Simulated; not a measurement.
# Bi4Sm2Au2, LDA: a self-consistent calculation at fixed positions

Program: an electronic-structure code (development build), plane waves with its own PAW datasets. The cell is a slab in vacuum. It was generated, and needn't be a real material.

## Input

Lengths are in Å, energies in eV and positions fractional. Keys for the starting density, mixing and convergence are left out.

```yaml
crystal:
  lattice:
    - [4.584835, 0.0, 0.0]
    - [0.220609, -9.566418, 0.0]
    - [0.0, 0.0, 19.28620855]
  atoms:
    - { symbol: Bi, position: [0.286817, 0.814429, 0.55866675] }
    - { symbol: Bi, position: [0.753507, 0.186968, 0.44342819] }
    - { symbol: Sm, position: [0.751595, 0.770602, 0.44290872], spin: 5.0 }
    - { symbol: Sm, position: [0.285818, 0.242316, 0.55658886], spin: 5.0 }
    - { symbol: Bi, position: [0.790353, 0.503759, 0.55927056] }
    - { symbol: Bi, position: [0.264701, 0.501207, 0.44072945] }
    - { symbol: Au, position: [0.791917, 0.004977, 0.55925979] }
    - { symbol: Au, position: [0.274219, 0.994611, 0.44238745] }
kpoints:
  mp_grid: { grid: [4, 2, 1], shift: [0.0, 0.5, 0.0] }
magnetization:
  spin_polarized: true
scf:
  occupations: { method: cold, width: 0.0106 }
hamiltonian:
  pseudopotentials: { kind: paw }
  xc: lda
efield:
  axis: 3
  dipole_correction: true
  amplitude: 0.247
basis:
  ecutwfc: 420
```

## Result

- Free energy: -90169.9305 eV per cell, -11271.2413 eV per atom (its zero depends on the PAW datasets)
- Energy extrapolated to zero smearing: -90169.9303 eV per cell
- Valence electrons: 130
- k-points at the start of the run: 4
- Spin: collinear
- Total spin moment of the cell: about 0.1 μB

Electrons near each atom are the smooth valence density's integral over a sphere (radii in Å: Bi 1.40, Sm 1.40, Au 1.40). The spheres may overlap, only waves up to 11 Å⁻¹ are summed, and the values aren't ionic charges. The spin moments are the program's own, from other spheres that don't overlap.

| Atom | Electrons | Spin moment, μB |
|---|---|---|
| Bi 1 | 12.87 | 0.02 |
| Bi 2 | 12.88 | -0.01 |
| Sm 3 | 13.77 | -5.68 |
| Sm 4 | 13.76 | 5.71 |
| Bi 5 | 12.83 | 0.01 |
| Bi 6 | 12.83 | 0.00 |
| Au 7 | 17.85 | 0.00 |
| Au 8 | 17.86 | 0.01 |

Long-wave Fourier components of the smooth valence density, as the integral over the cell of the density times exp(-iG·r), in electrons:

| h k l | d, Å | Re | Im |
|---|---|---|---|
| 0 0 1 | 19.286 | -119 | 0.22 |
| 0 0 2 | 9.643 | 90.8 | -0.38 |
| 0 1 0 | 9.566 | 21.8 | 0.34 |
| 0 1 1 | 8.570 | -18.9 | -0.36 |
| 0 1 -1 | 8.570 | -21.5 | -0.10 |
| 0 1 2 | 6.791 | 13.3 | 0.26 |
| 0 1 -2 | 6.791 | 18.3 | -0.34 |
| 0 0 3 | 6.429 | -51.8 | 0.37 |
| 0 1 3 | 5.336 | -5.96 | -0.15 |
| 0 1 -3 | 5.336 | -13.0 | 0.88 |
| 0 0 4 | 4.822 | 11.6 | -0.14 |
| 0 2 0 | 4.783 | 14.4 | 1.44 |
| 0 2 1 | 4.643 | -16.5 | -1.29 |
| 0 2 -1 | 4.643 | -9.62 | -1.32 |

This state isn't known to be the ground state. An open f shell has many self-consistent states, and a run often ends in a higher one.
